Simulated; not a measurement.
# Yb3Pd3Tl3, PBE: a self-consistent calculation at fixed positions

Program: an electronic-structure code (development build), plane waves with its own PAW datasets. The cell is strained, with displaced atoms. It was generated, and needn't be a real material.

## Input

Lengths are in Å, energies in eV and positions fractional. Keys for the starting density, mixing and convergence are left out.

```yaml
crystal:
  lattice:
    - [3.979459, 6.758153, 0.032579]
    - [-3.649157, 6.567453, -0.064075]
    - [0.048822, -0.009185, 3.799589]
  atoms:
    - { symbol: Yb, position: [0.570176, 0.433862, 0.475205] }
    - { symbol: Yb, position: [0.408877, 0.99424, 0.487672] }
    - { symbol: Yb, position: [0.017588, 0.581997, 0.479229] }
    - { symbol: Pd, position: [0.978921, 0.981121, 0.528867] }
    - { symbol: Pd, position: [0.363826, 0.307431, 0.028673] }
    - { symbol: Pd, position: [0.610951, 0.708035, 0.953241] }
    - { symbol: Tl, position: [0.233694, 0.768426, 0.987396] }
    - { symbol: Tl, position: [0.733327, 0.012718, 0.967309] }
    - { symbol: Tl, position: [0.956785, 0.305061, 0.054121] }
kpoints:
  mp_grid: { grid: [3, 3, 5], shift: [0.5, 0.5, 0.5] }
magnetization:
  spin_polarized: false
scf:
  occupations: { method: fermi_dirac }
  lower_state_search: "off"
hamiltonian:
  pseudopotentials: { kind: paw }
  xc: pbe
basis:
  ecutwfc: 420
```

## Result

- Free energy: -96639.6555 eV per cell, -10737.7395 eV per atom (its zero depends on the PAW datasets)
- Energy extrapolated to zero smearing: -96639.4662 eV per cell
- Valence electrons: 165
- k-points at the start of the run: 23
- Spin: not polarised

Electrons near each atom are the smooth valence density's integral over a sphere (radii in Å: Yb 1.40, Pd 1.40, Tl 1.40). The spheres may overlap, only waves up to 11 Å⁻¹ are summed, and the values aren't ionic charges.

| Atom | Electrons |
|---|---|
| Yb 1 | 22.11 |
| Yb 2 | 22.17 |
| Yb 3 | 22.09 |
| Pd 4 | 17.55 |
| Pd 5 | 17.40 |
| Pd 6 | 17.43 |
| Tl 7 | 11.54 |
| Tl 8 | 11.58 |
| Tl 9 | 11.41 |

Long-wave Fourier components of the smooth valence density, as its integral over the cell times exp(-iG·r), in electrons:

| h k l | d, Å | Re | Im |
|---|---|---|---|
| 1 0 0 | 6.760 | -12.7 | -1.60 |
| 1 1 0 | 6.657 | -2.44 | 3.25 |
| 0 1 0 | 6.475 | -2.25 | 4.83 |
| 2 1 0 | 3.921 | 9.17 | 28.0 |
| 1 -1 0 | 3.810 | 1.86 | -13.9 |
| 0 0 1 | 3.799 | -17.0 | -3.21 |
| 1 2 0 | 3.754 | 9.12 | -9.98 |
| 2 0 0 | 3.380 | 39.7 | 2.83 |
| 1 0 1 | 3.340 | -14.3 | 2.18 |
| 2 2 0 | 3.328 | 17.2 | 4.67 |
| 0 1 -1 | 3.312 | 8.21 | -11.1 |
| 1 1 -1 | 3.307 | -6.13 | -5.43 |
| 1 1 1 | 3.291 | -3.87 | 0.08 |
| 1 0 -1 | 3.284 | -5.28 | 2.74 |

This state isn't known to be the ground state.
